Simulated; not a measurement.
# Sr2H2Ag2, PBE: a self-consistent calculation at fixed positions

Program: an electronic-structure code (development build), plane waves with its own PAW datasets. The cell is a known structure type with other elements put in, then strained and with its atoms displaced. It was generated, and needn't be a real material.

## Input

Lengths are in Å, energies in eV and positions fractional. Keys for the starting density, mixing and convergence are left out.

```yaml
crystal:
  lattice:
    - [3.894501, 0.004996, 0.031894]
    - [0.004996, 3.895965, 0.021948]
    - [0.061657, 0.04243, 7.492437]
  atoms:
    - { symbol: Sr, position: [0.026303, 0.47938, 0.209189] }
    - { symbol: Sr, position: [0.488732, 0.00307, 0.80683] }
    - { symbol: H, position: [0.023288, 0.99932, 0.998726] }
    - { symbol: H, position: [0.46126, 0.500776, 0.002871] }
    - { symbol: Ag, position: [0.002469, 0.502287, 0.696118] }
    - { symbol: Ag, position: [0.497517, 0.009395, 0.292479] }
kpoints:
  mp_grid: { grid: [5, 5, 3], shift: [0.0, 0.5, 0.0] }
magnetization:
  spin_polarized: false
scf:
  occupations: { method: cold, width: 0.026 }
  lower_state_search: "off"
hamiltonian:
  pseudopotentials: { kind: paw }
  xc: pbe
basis:
  ecutwfc: 420
```

## Result

- Free energy: -22300.5816 eV per cell, -3716.7636 eV per atom (its zero depends on the PAW datasets)
- Energy extrapolated to zero smearing: -22300.5816 eV per cell
- Valence electrons: 60
- k-points at the start of the run: 38
- Spin: not polarised

Electrons near each atom are the smooth valence density's integral over a sphere (radii in Å: Sr 1.40, H 0.66, Ag 1.40). The spheres may overlap, only waves up to 11 Å⁻¹ are summed, and the values aren't ionic charges.

| Atom | Electrons |
|---|---|
| Sr 1 | 8.22 |
| Sr 2 | 8.19 |
| H 3 | 0.64 |
| H 4 | 0.65 |
| Ag 5 | 18.12 |
| Ag 6 | 18.16 |

Long-wave Fourier components of the smooth valence density, as its integral over the cell times exp(-iG·r), in electrons:

| h k l | d, Å | Re | Im |
|---|---|---|---|
| 0 0 1 | 7.491 | -3.37 | -0.64 |
| 0 1 0 | 3.896 | 0.03 | -1.55 |
| 1 0 0 | 3.894 | -0.05 | -2.23 |
| 0 0 2 | 3.746 | -31.4 | -0.76 |
| 1 0 1 | 3.479 | -1.98 | 15.8 |
| 0 1 1 | 3.472 | -0.08 | -16.3 |
| 0 1 -1 | 3.441 | 3.03 | 16.1 |
| 1 0 -1 | 3.432 | -0.95 | -16.8 |
| 1 1 0 | 2.757 | -30.5 | 0.87 |
| 1 -1 0 | 2.751 | -30.3 | 0.02 |
| 1 0 2 | 2.722 | 0.36 | -17.1 |
| 0 1 2 | 2.715 | -0.24 | 19.0 |
| 0 1 -2 | 2.685 | -0.74 | -16.7 |
| 1 0 -2 | 2.678 | 0.68 | 18.4 |

This state isn't known to be the ground state.
